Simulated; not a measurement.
# Ge2Mn6C2, PBEsol with spin-orbit coupling: a self-consistent calculation at fixed positions

Program: an electronic-structure code (development build), plane waves with its own PAW datasets. The cell matches entry 1534293 of the Crystallography Open Database, at 1.012 times its volume per atom.

## Input

Lengths are in Å, energies in eV and positions fractional. Keys for the starting density, mixing and convergence are left out.

```yaml
crystal:
  lattice:
    - [0.0, 5.40087, 0.0]
    - [5.40087, 0.0, 0.0]
    - [2.700435, 2.700435, -4.049649]
  atoms:
    - { symbol: Ge, position: [0.75, 0.25, 0.5] }
    - { symbol: Ge, position: [0.25, 0.75, 0.5] }
    - { symbol: Mn, position: [0.7, 0.2, 0.0] }
    - { symbol: Mn, position: [0.2, 0.3, 0.0] }
    - { symbol: Mn, position: [0.3, 0.8, 0.0] }
    - { symbol: Mn, position: [0.8, 0.7, 0.0] }
    - { symbol: C, position: [0.0, 0.0, 0.0] }
    - { symbol: C, position: [0.5, 0.5, 0.0] }
    - { symbol: Mn, position: [0.25, 0.25, 0.5] }
    - { symbol: Mn, position: [0.75, 0.75, 0.5] }
kpoints:
  mp_grid: { grid: [4, 4, 5], shift: [0.0, 0.0, 0.0] }
magnetization:
  noncollinear: true
  spin_orbit: true
scf:
  occupations: { method: fermi_dirac, width: 0.0153 }
hamiltonian:
  pseudopotentials: { kind: paw_fr }
  xc: pbesol
basis:
  ecutwfc: 420
```

## Result

- Free energy: -32213.7681 eV per cell, -3221.3768 eV per atom (its zero depends on the PAW datasets)
- Energy extrapolated to zero smearing: -32213.7582 eV per cell
- Valence electrons: 126
- k-points at the start of the run: 27
- Spin: spinor wavefunctions, with every site's spin moment under 0.01 μB

Electrons near each atom are the smooth valence density's integral over a sphere (radii in Å: Ge 1.40, Mn 1.40, C 1.06). The spheres may overlap, only waves up to 11 Å⁻¹ are summed, and the values aren't ionic charges.

| Atom | Electrons |
|---|---|
| Ge 1 | 13.11 |
| Ge 2 | 13.11 |
| Mn 3 | 15.08 |
| Mn 4 | 15.08 |
| Mn 5 | 15.08 |
| Mn 6 | 15.08 |
| C 7 | 4.17 |
| C 8 | 4.17 |
| Mn 9 | 14.90 |
| Mn 10 | 14.90 |

Long-wave Fourier components of the smooth valence density, as its integral over the cell times exp(-iG·r), in electrons:

| h k l | d, Å | Re | Im |
|---|---|---|---|
| 0 0 1 | 4.050 | 7.82 | 0.00 |
| 1 1 1 | 3.819 | 3.02 | 0.00 |
| 1 -1 0 | 3.819 | 3.02 | 0.00 |
| 1 1 0 | 2.778 | -0.87 | 0.00 |
| 1 1 2 | 2.778 | -0.88 | 0.00 |
| 1 -1 1 | 2.778 | -0.88 | 0.00 |
| 1 -1 -1 | 2.778 | -0.88 | 0.00 |
| 0 2 1 | 2.700 | 10.2 | 0.00 |
| 2 0 1 | 2.700 | 10.2 | 0.00 |
| 1 2 1 | 2.315 | 19.2 | 0.00 |
| 1 2 2 | 2.315 | 19.2 | 0.00 |
| 1 -2 0 | 2.315 | -19.2 | 0.00 |
| 1 -2 -1 | 2.315 | -19.2 | 0.00 |
| 2 1 1 | 2.315 | -19.2 | 0.00 |

A later search on this cell and these settings reached a state 132 meV per atom lower, so the state above isn't the ground state.
